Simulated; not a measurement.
# Ag2Ga2S4, PBE: a self-consistent calculation at fixed positions

Program: an electronic-structure code (development build), plane waves with its own PAW datasets. The cell is a slab in vacuum. It was generated, and needn't be a real material.

## Input

Lengths are in Å, energies in eV and positions fractional. Keys for the starting density, mixing and convergence are left out.

```yaml
crystal:
  lattice:
    - [6.608994, 0.0, 0.0]
    - [2.575795, 5.168359, 0.0]
    - [0.0, 0.0, 14.506388]
  atoms:
    - { symbol: Ag, position: [0.125342, 0.947282, 0.107126] }
    - { symbol: Ag, position: [0.741227, 0.629009, 0.196735] }
    - { symbol: Ga, position: [0.355582, 0.332138, 0.284681] }
    - { symbol: Ga, position: [0.548888, 0.207509, 0.017935] }
    - { symbol: S, position: [0.078215, 0.203186, 0.251228] }
    - { symbol: S, position: [0.45233, 0.483787, 0.151888] }
    - { symbol: S, position: [0.830622, 0.846061, 0.058572] }
    - { symbol: S, position: [0.675752, 0.961357, 0.328327] }
kpoints:
  mp_grid: { grid: [3, 4, 1], shift: [0.0, 0.0, 0.0] }
magnetization:
  spin_polarized: false
scf:
  occupations: { method: fermi_dirac, width: 0.0205 }
  lower_state_search: "off"
hamiltonian:
  pseudopotentials: { kind: paw }
  xc: pbe
basis:
  ecutwfc: 420
```

## Result

- Free energy: -26354.1767 eV per cell, -3294.2721 eV per atom (its zero depends on the PAW datasets)
- Energy extrapolated to zero smearing: -26354.1702 eV per cell
- Valence electrons: 88
- k-points at the start of the run: 7
- Spin: not polarised

Electrons near each atom are the smooth valence density's integral over a sphere (radii in Å: Ag 1.40, Ga 1.40, S 1.32). The spheres may overlap, only waves up to 11 Å⁻¹ are summed, and the values aren't ionic charges.

| Atom | Electrons |
|---|---|
| Ag 1 | 18.00 |
| Ag 2 | 17.98 |
| Ga 3 | 11.98 |
| Ga 4 | 11.91 |
| S 5 | 5.20 |
| S 6 | 5.32 |
| S 7 | 5.36 |
| S 8 | 5.09 |

Long-wave Fourier components of the smooth valence density, as its integral over the cell times exp(-iG·r), in electrons:

| h k l | d, Å | Re | Im |
|---|---|---|---|
| 0 0 1 | 14.506 | 36.4 | -60.8 |
| 0 0 2 | 7.253 | -15.0 | -29.6 |
| 1 0 0 | 5.915 | -7.12 | 4.41 |
| 1 0 1 | 5.477 | 2.17 | 4.74 |
| 1 0 -1 | 5.477 | -1.72 | 0.49 |
| 1 1 0 | 5.210 | -2.15 | 7.24 |
| 0 1 0 | 5.168 | 5.65 | -3.23 |
| 1 1 1 | 4.904 | 7.91 | 8.90 |
| 1 1 -1 | 4.904 | 13.8 | -3.62 |
| 0 1 1 | 4.869 | 11.2 | 5.56 |
| 0 1 -1 | 4.869 | 8.59 | -1.17 |
| 0 0 3 | 4.835 | -1.35 | -1.10 |
| 1 0 2 | 4.584 | 0.69 | -10.6 |
| 1 0 -2 | 4.584 | -1.91 | 9.01 |

This state isn't known to be the ground state.
